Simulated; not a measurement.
# NaIO3, PBE: a self-consistent calculation at fixed positions

Program: an electronic-structure code (development build), plane waves with its own PAW datasets. The cell matches entry 1010597 of the Crystallography Open Database, at 1.028 times its volume per atom.

## Input

Lengths are in Å, energies in eV and positions fractional. Keys for the starting density, mixing and convergence are left out.

```yaml
crystal:
  lattice:
    - [2.901988, 3.214898, 0.0]
    - [2.901988, -3.214898, 0.0]
    - [0.0, 0.0, -4.088018]
  atoms:
    - { symbol: Na, position: [0.0, 0.0, 0.0] }
    - { symbol: I, position: [0.5, 0.5, 0.5] }
    - { symbol: O, position: [0.0, 0.0, 0.5] }
    - { symbol: O, position: [0.5, 0.0, 0.0] }
    - { symbol: O, position: [0.0, 0.5, 0.0] }
kpoints:
  mp_grid: { grid: [4, 4, 5], shift: [0.5, 0.5, 0.0] }
magnetization:
  spin_polarized: false
scf:
  occupations: { method: fermi_dirac }
  lower_state_search: "off"
hamiltonian:
  pseudopotentials: { kind: paw }
  xc: pbe
basis:
  ecutwfc: 420
```

## Result

- Free energy: -10690.2154 eV per cell, -2138.0431 eV per atom (its zero depends on the PAW datasets)
- Energy extrapolated to zero smearing: -10690.0664 eV per cell
- Valence electrons: 44
- k-points at the start of the run: 18
- Spin: not polarised

Electrons near each atom are the smooth valence density's integral over a sphere (radii in Å: Na 1.40, I 1.40, O 0.95). The spheres may overlap, only waves up to 11 Å⁻¹ are summed, and the values aren't ionic charges.

| Atom | Electrons |
|---|---|
| Na 1 | 9.11 |
| I 2 | 14.51 |
| O 3 | 5.30 |
| O 4 | 5.28 |
| O 5 | 5.28 |

Long-wave Fourier components of the smooth valence density, as the integral over the cell of the density times exp(-iG·r), in electrons:

| h k l | d, Å | Re | Im |
|---|---|---|---|
| 0 1 0 | 4.308 | 0.25 | 0.00 |
| 1 0 0 | 4.308 | 0.25 | 0.00 |
| 0 0 1 | 4.088 | 0.37 | 0.00 |
| 1 -1 0 | 3.215 | 12.8 | 0.00 |
| 0 1 1 | 2.966 | 12.2 | 0.00 |
| 0 1 -1 | 2.966 | 12.2 | 0.00 |
| 1 0 1 | 2.966 | 12.2 | 0.00 |
| 1 0 -1 | 2.966 | 12.2 | 0.00 |
| 1 1 0 | 2.902 | 12.0 | 0.00 |
| 1 -1 1 | 2.527 | -13.7 | 0.00 |
| 1 -1 -1 | 2.527 | -13.7 | 0.00 |
| 1 1 1 | 2.366 | -12.7 | 0.00 |
| 1 1 -1 | 2.366 | -12.7 | 0.00 |
| 0 2 0 | 2.154 | 22.3 | 0.00 |

This state isn't known to be the ground state.
